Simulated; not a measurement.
# Cu2Al2O4, r2SCAN +U: a self-consistent calculation at fixed positions

Program: an electronic-structure code (development build), plane waves with its own PAW datasets. The cell matches entry 1531583 of the Crystallography Open Database, at 0.975 times its volume per atom.

## Input

Lengths are in Å, energies in eV and positions fractional. Keys for the starting density, mixing and convergence are left out.

```yaml
crystal:
  lattice:
    - [2.79485983, 0.0, 0.0]
    - [-1.39742991, 2.42042396, 0.0]
    - [0.0, 0.0, 11.17616758]
  atoms:
    - { symbol: Cu, position: [0.3333, 0.6667, 0.25] }
    - { symbol: Cu, position: [0.6666, 0.3333, 0.75] }
    - { symbol: Al, position: [0.0, 0.0, 0.0] }
    - { symbol: Al, position: [0.0, 0.0, 0.5] }
    - { symbol: O, position: [0.3333, 0.6667, 0.0843] }
    - { symbol: O, position: [0.6666, 0.3333, 0.5843] }
    - { symbol: O, position: [0.3333, 0.6667, 0.4157] }
    - { symbol: O, position: [0.6667, 0.3334, 0.9157] }
kpoints:
  mp_grid: { grid: [7, 7, 2], shift: [0.0, 0.0, 0.5] }
magnetization:
  spin_polarized: true
scf:
  occupations: { method: fermi_dirac, width: 0.0113 }
hamiltonian:
  pseudopotentials: { kind: paw }
  xc: r2scan
  hubbard:
    projectors: all-electron-ortho-atomic
    sites: [{ species: Cu, l: d, u_eff: 4.39 }]
basis:
  ecutwfc: 500
```

## Result

- Free energy: -16624.3079 eV per cell, -2078.0385 eV per atom (its zero depends on the PAW datasets)
- Energy extrapolated to zero smearing: -16624.3079 eV per cell
- Valence electrons: 68
- k-points at the start of the run: 49
- Spin: collinear, with every site's spin moment under 0.01 μB

Electrons near each atom are the smooth valence density's integral over a sphere (radii in Å: Cu 1.40, Al 1.40, O 0.95). The spheres may overlap, only waves up to 11 Å⁻¹ are summed, and the values aren't ionic charges.

| Atom | Electrons |
|---|---|
| Cu 1 | 19.05 |
| Cu 2 | 19.05 |
| Al 3 | 4.44 |
| Al 4 | 4.44 |
| O 5 | 5.95 |
| O 6 | 5.95 |
| O 7 | 5.95 |
| O 8 | 5.95 |

Long-wave Fourier components of the smooth valence density, as its integral over the cell times exp(-iG·r), in electrons:

| h k l | d, Å | Re | Im |
|---|---|---|---|
| 0 0 2 | 5.588 | -20.3 | 0.00 |
| 0 0 4 | 2.794 | 20.1 | 0.00 |
| 0 1 0 | 2.420 | -20.5 | 0.00 |
| 1 0 0 | 2.420 | -20.5 | -0.01 |
| 1 -1 0 | 2.420 | -20.5 | -0.01 |
| 0 1 1 | 2.366 | 28.8 | 0.00 |
| 0 1 -1 | 2.366 | -28.8 | 0.00 |
| 1 0 1 | 2.366 | -28.8 | -0.01 |
| 1 0 -1 | 2.366 | 28.8 | 0.01 |
| 1 -1 1 | 2.366 | 28.8 | 0.01 |
| 1 -1 -1 | 2.366 | -28.8 | -0.01 |
| 0 1 2 | 2.221 | 8.90 | 0.00 |
| 0 1 -2 | 2.221 | 8.90 | 0.00 |
| 1 0 2 | 2.221 | 8.91 | 0.00 |

This state isn't known to be the ground state.
